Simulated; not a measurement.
# Ba3ZnTa2O9, PBE: a self-consistent calculation at fixed positions

Program: an electronic-structure code (development build), plane waves with its own PAW datasets. The cell is a known structure type with other elements put in, at an estimated volume. It was generated, and needn't be a real material.

## Input

Lengths are in Å, energies in eV and positions fractional. Keys for the starting density, mixing and convergence are left out.

```yaml
crystal:
  lattice:
    - [5.722757, 0.0, 0.0]
    - [-2.861373, 4.956052, 0.0]
    - [0.0, 0.0, 7.030987]
  atoms:
    - { symbol: Ba, position: [0.33333, 0.66667, 0.665] }
    - { symbol: Ba, position: [0.66667, 0.33333, 0.335] }
    - { symbol: Ba, position: [0.0, 0.0, 0.0] }
    - { symbol: Zn, position: [0.0, 0.0, 0.5] }
    - { symbol: Ta, position: [0.33333, 0.66667, 0.1776] }
    - { symbol: Ta, position: [0.66667, 0.33333, 0.8224] }
    - { symbol: O, position: [0.5, 0.0, 0.0] }
    - { symbol: O, position: [0.0, 0.5, 0.0] }
    - { symbol: O, position: [0.5, 0.5, 0.0] }
    - { symbol: O, position: [0.17082, 0.34164, 0.32515] }
    - { symbol: O, position: [0.65836, 0.82918, 0.32515] }
    - { symbol: O, position: [0.17082, 0.82918, 0.32515] }
    - { symbol: O, position: [0.34164, 0.17082, 0.67485] }
    - { symbol: O, position: [0.82918, 0.65836, 0.67485] }
    - { symbol: O, position: [0.82918, 0.17082, 0.67485] }
kpoints:
  mp_grid: { grid: [4, 4, 3], shift: [0.0, 0.0, 0.0] }
magnetization:
  spin_polarized: false
scf:
  occupations: { method: methfessel_paxton, width: 0.0347 }
  lower_state_search: "off"
hamiltonian:
  pseudopotentials: { kind: paw }
  xc: pbe
basis:
  ecutwfc: 420
```

## Result

- Free energy: -46158.7455 eV per cell, -3077.2497 eV per atom (its zero depends on the PAW datasets)
- Energy extrapolated to zero smearing: -46158.7455 eV per cell
- Valence electrons: 122
- k-points at the start of the run: 9
- Spin: not polarised

Electrons near each atom are the smooth valence density's integral over a sphere (radii in Å: Ba 1.40, Zn 1.40, Ta 1.40, O 0.95). The spheres may overlap, only waves up to 11 Å⁻¹ are summed, and the values aren't ionic charges.

| Atom | Electrons |
|---|---|
| Ba 1 | 7.43 |
| Ba 2 | 7.43 |
| Ba 3 | 7.45 |
| Zn 4 | 11.60 |
| Ta 5 | 12.06 |
| Ta 6 | 12.06 |
| O 7 | 5.76 |
| O 8 | 5.76 |
| O 9 | 5.76 |
| O 10 | 5.76 |
| O 11 | 5.76 |
| O 12 | 5.76 |
| O 13 | 5.76 |
| O 14 | 5.76 |
| O 15 | 5.76 |

Long-wave Fourier components of the smooth valence density, as its integral over the cell times exp(-iG·r), in electrons:

| h k l | d, Å | Re | Im |
|---|---|---|---|
| 0 0 1 | 7.031 | 0.13 | 0.00 |
| 1 0 0 | 4.956 | -0.36 | 0.00 |
| 1 -1 0 | 4.956 | -0.36 | 0.00 |
| 0 1 0 | 4.956 | -0.36 | 0.00 |
| 1 0 1 | 4.051 | -26.2 | 0.00 |
| 1 0 -1 | 4.051 | 1.38 | 0.00 |
| 1 -1 1 | 4.051 | 1.38 | 0.00 |
| 1 -1 -1 | 4.051 | -26.2 | 0.00 |
| 0 1 1 | 4.051 | 1.38 | 0.00 |
| 0 1 -1 | 4.051 | -26.2 | 0.00 |
| 0 0 2 | 3.515 | -2.69 | 0.00 |
| 1 0 2 | 2.867 | 3.61 | 0.00 |
| 1 0 -2 | 2.867 | 16.7 | 0.00 |
| 1 -1 2 | 2.867 | 16.7 | 0.00 |

This state isn't known to be the ground state.
